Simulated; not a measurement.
# Ba2CaOsO6, PBE with spin-orbit coupling: a self-consistent calculation at fixed positions

Program: an electronic-structure code (development build), plane waves with its own PAW datasets. The cell matches entry 1529019 of the Crystallography Open Database, at 0.974 times its volume per atom.

## Input

Lengths are in Å, energies in eV and positions fractional. Keys for the starting density, mixing and convergence are left out.

```yaml
crystal:
  lattice:
    - [0.0, 4.142219, 4.142219]
    - [4.142219, 0.0, 4.142219]
    - [4.142219, 4.142219, 0.0]
  atoms:
    - { symbol: Ba, position: [0.25, 0.25, 0.25] }
    - { symbol: Ba, position: [0.75, 0.75, 0.75] }
    - { symbol: Ca, position: [0.5, 0.5, 0.5] }
    - { symbol: Os, position: [0.0, 0.0, 0.0] }
    - { symbol: O, position: [0.767, 0.233, 0.233] }
    - { symbol: O, position: [0.233, 0.767, 0.233] }
    - { symbol: O, position: [0.233, 0.767, 0.767] }
    - { symbol: O, position: [0.767, 0.233, 0.767] }
    - { symbol: O, position: [0.233, 0.233, 0.767] }
    - { symbol: O, position: [0.767, 0.767, 0.233] }
kpoints:
  mp_grid: { grid: [4, 4, 4], shift: [0.0, 0.0, 0.0] }
magnetization:
  noncollinear: true
  spin_orbit: true
scf:
  occupations: { method: cold, width: 0.0273 }
hamiltonian:
  pseudopotentials: { kind: paw_fr }
  xc: pbe
basis:
  ecutwfc: 420
```

## Result

- Free energy: -28551.9599 eV per cell, -2855.1960 eV per atom (its zero depends on the PAW datasets)
- Energy extrapolated to zero smearing: -28551.9592 eV per cell
- Valence electrons: 82
- k-points at the start of the run: 8
- Spin: spinor wavefunctions, with every site's spin moment under 0.01 μB

Electrons near each atom are the smooth valence density's integral over a sphere (radii in Å: Ba 1.40, Ca 1.40, Os 1.40, O 0.95). The spheres may overlap, only waves up to 11 Å⁻¹ are summed, and the values aren't ionic charges.

| Atom | Electrons |
|---|---|
| Ba 1 | 7.37 |
| Ba 2 | 7.37 |
| Ca 3 | 8.99 |
| Os 4 | 15.77 |
| O 5 | 5.71 |
| O 6 | 5.71 |
| O 7 | 5.71 |
| O 8 | 5.71 |
| O 9 | 5.71 |
| O 10 | 5.71 |

Long-wave Fourier components of the smooth valence density, as its integral over the cell times exp(-iG·r), in electrons:

| h k l | d, Å | Re | Im |
|---|---|---|---|
| 0 0 1 | 4.783 | 8.06 | 0.00 |
| 0 1 0 | 4.783 | 8.06 | 0.00 |
| 1 0 0 | 4.783 | 8.06 | 0.00 |
| 1 1 1 | 4.783 | 8.06 | 0.00 |
| 0 1 1 | 4.142 | 18.3 | 0.00 |
| 1 0 1 | 4.142 | 18.3 | 0.00 |
| 1 1 0 | 4.142 | 18.3 | 0.00 |
| 0 1 -1 | 2.929 | 12.2 | 0.00 |
| 1 0 -1 | 2.929 | 12.2 | 0.00 |
| 1 1 2 | 2.929 | 12.2 | 0.00 |
| 1 -1 0 | 2.929 | 12.2 | 0.00 |
| 1 2 1 | 2.929 | 12.2 | 0.00 |
| 2 1 1 | 2.929 | 12.2 | 0.00 |
| 0 1 2 | 2.498 | 1.57 | 0.00 |

A later search on this cell and these settings reached a state 3.4 meV per atom lower, so the state above isn't the ground state.
